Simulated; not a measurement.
# Zr2S2, LDA: a self-consistent calculation at fixed positions

Program: an electronic-structure code (development build), plane waves with its own PAW datasets. The cell is strained, with displaced atoms. It was generated, and needn't be a real material.

## Input

Lengths are in Å, energies in eV and positions fractional. Keys for the starting density, mixing and convergence are left out.

```yaml
crystal:
  lattice:
    - [3.494294, 6.1e-05, 0.001599]
    - [6.1e-05, 3.494659, -0.025465]
    - [0.002841, -0.045262, 6.21146]
  atoms:
    - { symbol: Zr, position: [0.990295, 0.49212, 0.191769] }
    - { symbol: Zr, position: [0.505902, 0.009023, 0.815006] }
    - { symbol: S, position: [0.014171, 0.518044, 0.68267] }
    - { symbol: S, position: [0.479449, 0.981203, 0.316539] }
kpoints:
  mp_grid: { grid: [5, 5, 3], shift: [0.5, 0.5, 0.0] }
magnetization:
  spin_polarized: false
scf:
  occupations: { method: fermi_dirac }
  lower_state_search: "off"
hamiltonian:
  pseudopotentials: { kind: paw }
  xc: lda
basis:
  ecutwfc: 420
```

## Result

- Free energy: -9900.1521 eV per cell, -2475.0380 eV per atom (its zero depends on the PAW datasets)
- Energy extrapolated to zero smearing: -9900.1176 eV per cell
- Valence electrons: 36
- k-points at the start of the run: 38
- Spin: not polarised

Electrons near each atom are the smooth valence density's integral over a sphere (radii in Å: Zr 1.40, S 1.32). The spheres may overlap, only waves up to 11 Å⁻¹ are summed, and the values aren't ionic charges.

| Atom | Electrons |
|---|---|
| Zr 1 | 10.09 |
| Zr 2 | 10.07 |
| S 3 | 5.48 |
| S 4 | 5.49 |

Long-wave Fourier components of the smooth valence density, as its integral over the cell times exp(-iG·r), in electrons:

| h k l | d, Å | Re | Im |
|---|---|---|---|
| 0 0 1 | 6.211 | 3.50 | -0.17 |
| 0 1 0 | 3.494 | -0.01 | 0.03 |
| 1 0 0 | 3.494 | 0.01 | -0.05 |
| 0 0 2 | 3.106 | -12.4 | 0.36 |
| 0 1 -1 | 3.065 | 0.20 | -6.76 |
| 1 0 1 | 3.047 | -0.22 | -5.74 |
| 1 0 -1 | 3.044 | -0.29 | 6.67 |
| 0 1 1 | 3.027 | 0.30 | 5.67 |
| 1 1 0 | 2.471 | -12.3 | -0.15 |
| 1 -1 0 | 2.471 | -12.4 | -0.20 |
| 0 1 -2 | 2.338 | 0.21 | -8.01 |
| 1 0 2 | 2.322 | -0.13 | -8.01 |
| 1 0 -2 | 2.320 | -0.33 | 7.87 |
| 0 1 2 | 2.305 | 0.26 | 7.87 |

This state isn't known to be the ground state.
